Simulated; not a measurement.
# K4Ge2As4, a composed functional: a self-consistent calculation at fixed positions

Program: an electronic-structure code (development build), plane waves with its own PAW datasets. The cell is a slab in vacuum. It was generated, and needn't be a real material.

## Input

Lengths are in Å, energies in eV and positions fractional. Keys for the starting density, mixing and convergence are left out.

```yaml
crystal:
  lattice:
    - [7.107851, 0.0, 0.0]
    - [-3.650464, 7.169812, 0.0]
    - [0.0, 0.0, 21.81155747]
  atoms:
    - { symbol: K, position: [0.498066, 0.326966, 0.59682275] }
    - { symbol: K, position: [0.27043, 0.243791, 0.40411224] }
    - { symbol: K, position: [0.928655, 0.550115, 0.45655009] }
    - { symbol: K, position: [0.849838, 0.000399, 0.53704801] }
    - { symbol: Ge, position: [0.339664, 0.667369, 0.57264809] }
    - { symbol: Ge, position: [0.459205, 0.895249, 0.43210987] }
    - { symbol: As, position: [0.303889, 0.93687, 0.52751788] }
    - { symbol: As, position: [0.477136, 0.638194, 0.46772812] }
    - { symbol: As, position: [0.747619, 0.162704, 0.38970165] }
    - { symbol: As, position: [0.04658, 0.393968, 0.61029835] }
kpoints:
  mp_grid: { grid: [3, 3, 1], shift: [0.5, 0.5, 0.0] }
magnetization:
  spin_polarized: false
scf:
  occupations: { method: fermi_dirac }
  lower_state_search: "off"
hamiltonian:
  pseudopotentials: { kind: paw }
  xc: { exchange: { slater: 0.28, rpw86: 0.72 }, correlation: pbe }
efield:
  axis: 3
  dipole_correction: true
  amplitude: -0.021
basis:
  ecutwfc: 420
```

## Result

- Free energy: -34088.5926 eV per cell, -3408.8593 eV per atom (its zero depends on the PAW datasets)
- Energy extrapolated to zero smearing: -34088.4372 eV per cell
- Valence electrons: 124
- k-points at the start of the run: 5
- Spin: not polarised

Electrons near each atom are the smooth valence density's integral over a sphere (radii in Å: K 1.40, Ge 1.40, As 1.40). The spheres may overlap, only waves up to 11 Å⁻¹ are summed, and the values aren't ionic charges.

| Atom | Electrons |
|---|---|
| K 1 | 7.81 |
| K 2 | 7.83 |
| K 3 | 7.84 |
| K 4 | 7.84 |
| Ge 5 | 12.91 |
| Ge 6 | 13.10 |
| As 7 | 14.04 |
| As 8 | 14.14 |
| As 9 | 13.89 |
| As 10 | 13.87 |

Long-wave Fourier components of the smooth valence density, as its integral over the cell times exp(-iG·r), in electrons:

| h k l | d, Å | Re | Im |
|---|---|---|---|
| 0 0 1 | 21.812 | -109 | -0.35 |
| 0 0 2 | 10.906 | 70.2 | 0.84 |
| 0 0 3 | 7.271 | -24.0 | -1.48 |
| 0 1 0 | 7.170 | 1.04 | 2.26 |
| 0 1 1 | 6.811 | -4.65 | -20.5 |
| 0 1 -1 | 6.811 | 0.11 | 5.77 |
| 1 -1 0 | 6.402 | -29.3 | 28.9 |
| 1 0 0 | 6.334 | -21.3 | -17.0 |
| 1 -1 1 | 6.143 | 23.4 | -22.2 |
| 1 -1 -1 | 6.143 | 26.0 | -26.2 |
| 1 0 1 | 6.083 | 32.7 | 24.6 |
| 1 0 -1 | 6.083 | 9.04 | 8.55 |
| 0 1 2 | 5.991 | 8.49 | 37.9 |
| 0 1 -2 | 5.991 | 2.00 | 0.70 |

This state isn't known to be the ground state.
